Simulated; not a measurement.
# BrYPb4Bi2, a composed functional: a self-consistent calculation at fixed positions

Program: an electronic-structure code (development build), plane waves with its own PAW datasets. The cell is a known structure type with other elements put in, then strained and with its atoms displaced. It was generated, and needn't be a real material.

## Input

Lengths are in Å, energies in eV and positions fractional. Keys for the starting density, mixing and convergence are left out.

```yaml
crystal:
  lattice:
    - [4.482062, 0.01004, 0.005784]
    - [0.01004, 4.409315, 0.021553]
    - [0.013674, 0.050951, 10.576787]
  atoms:
    - { symbol: Br, position: [0.990705, 0.023446, 0.49724] }
    - { symbol: "Y", position: [0.970466, 0.030674, 0.986749] }
    - { symbol: Pb, position: [0.495814, 0.987138, 0.84613] }
    - { symbol: Pb, position: [0.015528, 0.508287, 0.853227] }
    - { symbol: Pb, position: [0.513405, 0.019416, 0.154028] }
    - { symbol: Pb, position: [0.006032, 0.514202, 0.147359] }
    - { symbol: Bi, position: [0.508216, 0.493073, 0.715381] }
    - { symbol: Bi, position: [0.54176, 0.487912, 0.274344] }
kpoints:
  mp_grid: { grid: [4, 4, 2], shift: [0.0, 0.5, 0.5] }
magnetization:
  spin_polarized: false
scf:
  occupations: { method: fermi_dirac }
  lower_state_search: "off"
hamiltonian:
  pseudopotentials: { kind: paw }
  xc: { exchange: r2scan, correlation: pbe }
basis:
  ecutwfc: 500
```

## Result

- Free energy: -79132.9522 eV per cell, -9891.6190 eV per atom (its zero depends on the PAW datasets)
- Energy extrapolated to zero smearing: -79132.8856 eV per cell
- Valence electrons: 104
- k-points at the start of the run: 16
- Spin: not polarised

Electrons near each atom are the smooth valence density's integral over a sphere (radii in Å: Br 1.40, Y 1.40, Pb 1.40, Bi 1.40). The spheres may overlap, only waves up to 11 Å⁻¹ are summed, and the values aren't ionic charges.

| Atom | Electrons |
|---|---|
| Br 1 | 6.03 |
| Y 2 | 9.71 |
| Pb 3 | 12.64 |
| Pb 4 | 12.64 |
| Pb 5 | 12.62 |
| Pb 6 | 12.61 |
| Bi 7 | 13.17 |
| Bi 8 | 13.32 |

Long-wave Fourier components of the smooth valence density, as its integral over the cell times exp(-iG·r), in electrons:

| h k l | d, Å | Re | Im |
|---|---|---|---|
| 0 0 1 | 10.576 | 29.1 | 0.53 |
| 0 0 2 | 5.288 | -22.2 | 0.20 |
| 1 0 0 | 4.482 | -8.96 | 4.28 |
| 0 1 0 | 4.409 | -9.32 | -2.41 |
| 1 0 1 | 4.130 | 10.4 | 0.31 |
| 1 0 -1 | 4.123 | 3.63 | -0.16 |
| 0 1 1 | 4.084 | 4.09 | 0.76 |
| 0 1 -1 | 4.056 | 7.15 | -0.55 |
| 0 0 3 | 3.526 | -21.3 | 2.40 |
| 1 0 2 | 3.424 | 28.1 | 1.05 |
| 1 0 -2 | 3.415 | 26.6 | -3.40 |
| 0 1 2 | 3.403 | 23.6 | 1.30 |
| 0 1 -2 | 3.370 | 25.5 | -3.03 |
| 1 1 0 | 3.150 | -6.05 | 1.04 |

This state isn't known to be the ground state.
